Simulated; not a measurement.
# AgCrSe2, r2SCAN: a self-consistent calculation at fixed positions

Program: an electronic-structure code (development build), plane waves with its own PAW datasets. The cell is a known structure type with other elements put in, then strained and with its atoms displaced. It was generated, and needn't be a real material.

## Input

Lengths are in Å, energies in eV and positions fractional. Keys for the starting density, mixing and convergence are left out.

```yaml
crystal:
  lattice:
    - [1.783158, 3.180654, -0.063773]
    - [-1.929755, 3.265292, -0.007]
    - [-1.991634, 1.036934, 7.175167]
  atoms:
    - { symbol: Ag, position: [0.142981, 0.689431, 0.443508] }
    - { symbol: Cr, position: [0.983152, 0.005184, 0.997326] }
    - { symbol: Se, position: [0.270658, 0.436796, 0.799246] }
    - { symbol: Se, position: [0.740305, 0.549254, 0.196272] }
kpoints:
  mp_grid: { grid: [6, 6, 3], shift: [0.5, 0.0, 0.0] }
magnetization:
  spin_polarized: false
scf:
  occupations: { method: fermi_dirac }
  lower_state_search: "off"
hamiltonian:
  pseudopotentials: { kind: paw }
  xc: r2scan
basis:
  ecutwfc: 500
```

## Result

- Free energy: -21942.8874 eV per cell, -5485.7218 eV per atom (its zero depends on the PAW datasets)
- Energy extrapolated to zero smearing: -21942.7802 eV per cell
- Valence electrons: 65
- k-points at the start of the run: 54
- Spin: not polarised

Electrons near each atom are the smooth valence density's integral over a sphere (radii in Å: Ag 1.40, Cr 1.40, Se 1.40). The spheres may overlap, only waves up to 11 Å⁻¹ are summed, and the values aren't ionic charges.

| Atom | Electrons |
|---|---|
| Ag 1 | 17.97 |
| Cr 2 | 13.21 |
| Se 3 | 15.10 |
| Se 4 | 15.15 |

Long-wave Fourier components of the smooth valence density, as its integral over the cell times exp(-iG·r), in electrons:

| h k l | d, Å | Re | Im |
|---|---|---|---|
| 0 0 1 | 7.155 | 5.83 | -5.70 |
| 0 0 2 | 3.577 | 1.77 | 8.99 |
| 0 1 1 | 3.250 | 19.4 | -9.99 |
| 1 1 0 | 3.195 | 10.4 | 12.1 |
| 0 1 0 | 3.123 | -16.2 | 10.8 |
| 1 0 0 | 3.101 | 15.4 | -9.01 |
| 1 1 1 | 3.064 | -14.7 | -12.3 |
| 1 0 -1 | 3.056 | -16.0 | 14.1 |
| 0 1 2 | 2.819 | 18.1 | 7.01 |
| 1 1 -1 | 2.790 | 17.0 | -7.28 |
| 1 0 1 | 2.673 | 16.9 | 6.67 |
| 1 0 -2 | 2.588 | -2.30 | -9.98 |
| 0 1 -1 | 2.586 | -3.60 | -12.0 |
| 1 1 2 | 2.548 | -1.24 | 11.5 |

This state isn't known to be the ground state.
